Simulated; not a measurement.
# Cu2CaS2, a composed functional: a self-consistent calculation at fixed positions

Program: an electronic-structure code (development build), plane waves with its own PAW datasets. The cell matches entry 4001658 of the Crystallography Open Database, at 1.004 times its volume per atom.

## Input

Lengths are in Å, energies in eV and positions fractional. Keys for the starting density, mixing and convergence are left out.

```yaml
crystal:
  lattice:
    - [3.94465616, 0.0, 0.0]
    - [-1.97232808, 3.41617235, 0.0]
    - [0.0, 0.0, 6.53070866]
  atoms:
    - { symbol: Cu, position: [0.3333, 0.6667, 0.37649], spin: 1.0 }
    - { symbol: Cu, position: [0.6667, 0.3333, 0.62351], spin: 1.0 }
    - { symbol: Ca, position: [0.0, 0.0, 0.0], spin: 0.0 }
    - { symbol: S, position: [0.3333, 0.6667, 0.7463], spin: 0.0 }
    - { symbol: S, position: [0.6667, 0.3333, 0.2537], spin: 0.0 }
kpoints:
  mp_grid: { grid: [3, 3, 2], shift: [0, 0, 0] }
magnetization:
  spin_polarized: true
scf:
  occupations: { method: gaussian, width: 0.2167 }
hamiltonian:
  pseudopotentials: { kind: paw }
  xc:
    exchange: pbe
    correlation: pbe
    exx: [{ coeff: 0.363, omega: 0.596 }, { coeff: 0.075 }]
basis:
  ecutwfc: 420
```

## Result

The hybrid ran on the mesh above. Its free energy and density were then corrected to a 5×5×3 mesh, by adding the change that a PBE run showed between the two meshes.

- Free energy: -16876.6297 eV per cell, -3375.3259 eV per atom (its zero depends on the PAW datasets)
- Valence electrons: 60
- k-points at the start of the run: 8
- Spin: collinear, with every site's spin moment under 0.01 μB

Electrons near each atom are the smooth valence density's integral over a sphere (radii in Å: Cu 1.40, Ca 1.40, S 1.32). The spheres may overlap, only waves up to 11 Å⁻¹ are summed, and the values aren't ionic charges.

| Atom | Electrons |
|---|---|
| Cu 1 | 18.60 |
| Cu 2 | 18.60 |
| Ca 3 | 8.45 |
| S 4 | 5.50 |
| S 5 | 5.50 |

Long-wave Fourier components of the smooth valence density, as its integral over the cell times exp(-iG·r), in electrons:

| h k l | d, Å | Re | Im |
|---|---|---|---|
| 0 0 1 | 6.531 | -17.2 | 0.00 |
| 1 -1 0 | 3.416 | -12.5 | 0.00 |
| 0 1 0 | 3.416 | -12.5 | 0.00 |
| 1 0 0 | 3.416 | -12.5 | 0.00 |
| 0 0 2 | 3.265 | 0.45 | 0.00 |
| 1 -1 1 | 3.027 | 29.3 | 0.00 |
| 1 -1 -1 | 3.027 | 2.99 | 0.00 |
| 0 1 1 | 3.027 | 29.3 | 0.00 |
| 0 1 -1 | 3.027 | 2.97 | 0.00 |
| 1 0 1 | 3.027 | 2.97 | 0.00 |
| 1 0 -1 | 3.027 | 29.3 | 0.00 |
| 1 -1 2 | 2.361 | -16.6 | 0.00 |
| 1 -1 -2 | 2.361 | 28.1 | 0.00 |
| 0 1 2 | 2.361 | -16.6 | 0.00 |

This state isn't known to be the ground state.
